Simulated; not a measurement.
# F2Cu2I2, LDA with spin-orbit coupling: a self-consistent calculation at fixed positions

Program: an electronic-structure code (development build), plane waves with its own PAW datasets. The cell is a known structure type with other elements put in, at an estimated volume. It was generated, and needn't be a real material.

## Input

Lengths are in Å, energies in eV and positions fractional. Keys for the starting density, mixing and convergence are left out.

```yaml
crystal:
  lattice:
    - [3.99822017, 0.0, 0.0]
    - [0.0, 3.56603446, 0.0]
    - [0.0, 0.0, 9.08501838]
  atoms:
    - { symbol: F, position: [0.0, 0.0, 0.97] }
    - { symbol: F, position: [0.5, 0.5, 0.03] }
    - { symbol: Cu, position: [0.0, 0.5, 0.08], spin: 1, spin_axis: [0.20346, 0.96958, 0.13607] }
    - { symbol: Cu, position: [0.5, 0.0, 0.92], spin: 1, spin_axis: [0.20346, 0.96958, 0.13607] }
    - { symbol: I, position: [0.0, 0.0, 0.315] }
    - { symbol: I, position: [0.5, 0.5, 0.685] }
kpoints:
  mp_grid: { grid: [5, 5, 2], shift: [0.0, 0.5, 0.0] }
magnetization:
  noncollinear: true
  spin_orbit: true
scf:
  occupations: { method: fermi_dirac, width: 0.0266 }
hamiltonian:
  pseudopotentials: { kind: paw_fr }
  xc: lda
basis:
  ecutwfc: 420
```

## Result

- Free energy: -29415.4285 eV per cell, -4902.5714 eV per atom (its zero depends on the PAW datasets)
- Energy extrapolated to zero smearing: -29415.4203 eV per cell
- Valence electrons: 86
- k-points at the start of the run: 26
- Spin: spinor wavefunctions
- Total spin moment of the cell: about (0.0, 0.6, 0.0) μB

Electrons near each atom are the smooth valence density's integral over a sphere (radii in Å: F 0.96, Cu 1.40, I 1.40). The spheres may overlap, only waves up to 11 Å⁻¹ are summed, and the values aren't ionic charges. The spin moments are the program's own, under a smooth weight round each atom that overlaps its neighbours', so an atom can show some of a neighbour's spin and they needn't add up to the total.

| Atom | Electrons | Spin moment (x, y, z), μB |
|---|---|---|
| F 1 | 6.71 | 0.00, 0.05, 0.00 |
| F 2 | 6.71 | 0.00, 0.05, 0.00 |
| Cu 3 | 18.62 | 0.01, 0.17, 0.01 |
| Cu 4 | 18.62 | 0.01, 0.17, 0.01 |
| I 5 | 14.99 | 0.00, 0.04, 0.00 |
| I 6 | 14.99 | 0.00, 0.04, 0.00 |

Long-wave Fourier components of the smooth valence density, as its integral over the cell times exp(-iG·r), in electrons:

| h k l | d, Å | Re | Im |
|---|---|---|---|
| 0 0 1 | 9.085 | 32.8 | 0.00 |
| 0 0 2 | 4.543 | 11.3 | 0.00 |
| 1 0 1 | 3.659 | 0.00 | -34.3 |
| 1 0 -1 | 3.659 | 0.00 | 34.3 |
| 0 1 1 | 3.320 | 0.00 | -3.45 |
| 0 1 -1 | 3.320 | 0.00 | 3.45 |
| 0 0 3 | 3.028 | 29.9 | 0.00 |
| 1 0 2 | 3.001 | 0.00 | -6.01 |
| 1 0 -2 | 3.001 | 0.00 | 6.01 |
| 0 1 2 | 2.805 | 0.00 | 41.6 |
| 0 1 -2 | 2.805 | 0.00 | -41.6 |
| 1 1 0 | 2.661 | 0.77 | 0.00 |
| 1 -1 0 | 2.661 | 0.77 | 0.00 |
| 1 1 1 | 2.554 | -20.7 | 0.00 |

This state isn't known to be the ground state.
